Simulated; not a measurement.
# PdH3Eu, PBE: a self-consistent calculation at fixed positions

Program: an electronic-structure code (development build), plane waves with its own PAW datasets. The cell is strained, with displaced atoms. It was generated, and needn't be a real material.

## Input

Lengths are in Å, energies in eV and positions fractional. Keys for the starting density, mixing and convergence are left out.

```yaml
crystal:
  lattice:
    - [3.840364, 0.004892, -0.010258]
    - [0.004892, 3.894812, 0.024305]
    - [-0.010258, 0.024305, 3.853994]
  atoms:
    - { symbol: Pd, position: [0.019773, 0.001975, 0.997369] }
    - { symbol: H, position: [0.505901, 0.965248, 0.972262] }
    - { symbol: H, position: [0.012938, 0.482987, 0.948729] }
    - { symbol: H, position: [0.009642, 0.046618, 0.500517] }
    - { symbol: Eu, position: [0.449999, 0.447711, 0.474313] }
kpoints:
  mp_grid: { grid: [5, 5, 5], shift: [0.0, 0.5, 0.5] }
magnetization:
  spin_polarized: false
scf:
  occupations: { method: fermi_dirac }
  lower_state_search: "off"
hamiltonian:
  pseudopotentials: { kind: paw }
  xc: pbe
basis:
  ecutwfc: 420
```

## Result

- Free energy: -15782.6145 eV per cell, -3156.5229 eV per atom (its zero depends on the PAW datasets)
- Energy extrapolated to zero smearing: -15782.1960 eV per cell
- Valence electrons: 38
- k-points at the start of the run: 63
- Spin: not polarised

Electrons near each atom are the smooth valence density's integral over a sphere (radii in Å: Pd 1.40, H 0.66, Eu 1.40). The spheres may overlap, only waves up to 11 Å⁻¹ are summed, and the values aren't ionic charges.

| Atom | Electrons |
|---|---|
| Pd 1 | 17.43 |
| H 2 | 0.62 |
| H 3 | 0.62 |
| H 4 | 0.64 |
| Eu 5 | 14.73 |

Long-wave Fourier components of the smooth valence density, as its integral over the cell times exp(-iG·r), in electrons:

| h k l | d, Å | Re | Im |
|---|---|---|---|
| 0 1 0 | 3.895 | 3.47 | -4.14 |
| 0 0 1 | 3.854 | 2.97 | -1.26 |
| 1 0 0 | 3.840 | 3.35 | -5.42 |
| 0 1 1 | 2.757 | 18.1 | 4.40 |
| 1 1 0 | 2.738 | 17.1 | 3.47 |
| 1 -1 0 | 2.731 | 18.9 | -0.89 |
| 1 0 -1 | 2.728 | 18.7 | -0.24 |
| 0 1 -1 | 2.722 | 18.8 | 1.52 |
| 1 0 1 | 2.713 | 17.8 | 2.96 |
| 1 -1 -1 | 2.242 | 0.20 | 0.47 |
| 1 1 1 | 2.237 | 2.21 | -6.28 |
| 1 1 -1 | 2.227 | 0.79 | -4.23 |
| 1 -1 1 | 2.215 | 0.09 | -1.96 |
| 0 2 0 | 1.947 | 12.6 | 3.30 |

This state isn't known to be the ground state.
